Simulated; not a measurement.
# RhAs, PBE +U with spin-orbit coupling: a self-consistent calculation at fixed positions

Program: an electronic-structure code (development build), plane waves with its own PAW datasets. The cell is a known structure type with other elements put in, at an estimated volume. It was generated, and needn't be a real material.

## Input

Lengths are in Å, energies in eV and positions fractional. Keys for the starting density, mixing and convergence are left out.

```yaml
crystal:
  lattice:
    - [0.0, 2.62825992, 2.62825992]
    - [2.62825992, 0.0, 2.62825992]
    - [2.62825992, 2.62825992, 0.0]
  atoms:
    - { symbol: Rh, position: [0.0, 0.0, 0.0] }
    - { symbol: As, position: [0.5, 0.5, 0.5] }
kpoints:
  mp_grid: { grid: [6, 6, 6], shift: [0.0, 0.0, 0.0] }
magnetization:
  noncollinear: true
  spin_orbit: true
scf:
  occupations: { method: fermi_dirac, width: 0.0128 }
hamiltonian:
  pseudopotentials: { kind: paw_fr }
  xc: pbe
  hubbard:
    projectors: all-electron-ortho-atomic
    sites: [{ species: Rh, l: d, u_eff: 1.43 }]
    double_counting: amf
basis:
  ecutwfc: 420
```

## Result

- Free energy: -11261.0493 eV per cell, -5630.5246 eV per atom (its zero depends on the PAW datasets)
- Energy extrapolated to zero smearing: -11261.0485 eV per cell
- Valence electrons: 32
- k-points at the start of the run: 16
- Spin: spinor wavefunctions, with every site's spin moment under 0.01 μB

Electrons near each atom are the smooth valence density's integral over a sphere (radii in Å: Rh 1.40, As 1.40). The spheres may overlap, only waves up to 11 Å⁻¹ are summed, and the values aren't ionic charges.

| Atom | Electrons |
|---|---|
| Rh 1 | 16.17 |
| As 2 | 14.08 |

Eigenvalues of the Hubbard occupation matrices (spin and orbital together):

- Rh 1 4d: 0.66 0.66 0.66 0.66 0.93 0.93 0.95 0.95 0.95 0.95

Long-wave Fourier components of the smooth valence density, as the integral over the cell of the density times exp(-iG·r), in electrons:

| h k l | d, Å | Re | Im |
|---|---|---|---|
| 0 0 1 | 3.035 | 0.74 | 0.00 |
| 0 1 0 | 3.035 | 0.74 | 0.00 |
| 1 0 0 | 3.035 | 0.74 | 0.00 |
| 1 1 1 | 3.035 | 0.74 | 0.00 |
| 0 1 1 | 2.628 | 18.5 | 0.00 |
| 1 0 1 | 2.628 | 18.5 | 0.00 |
| 1 1 0 | 2.628 | 18.5 | 0.00 |
| 1 2 1 | 1.859 | 12.5 | 0.00 |
| 2 1 1 | 1.859 | 12.5 | 0.00 |
| 0 1 -1 | 1.859 | 12.5 | 0.00 |
| 1 0 -1 | 1.859 | 12.5 | 0.00 |
| 1 1 2 | 1.859 | 12.5 | 0.00 |
| 1 -1 0 | 1.859 | 12.5 | 0.00 |
| 0 1 2 | 1.585 | -1.17 | 0.00 |

This state isn't known to be the ground state.
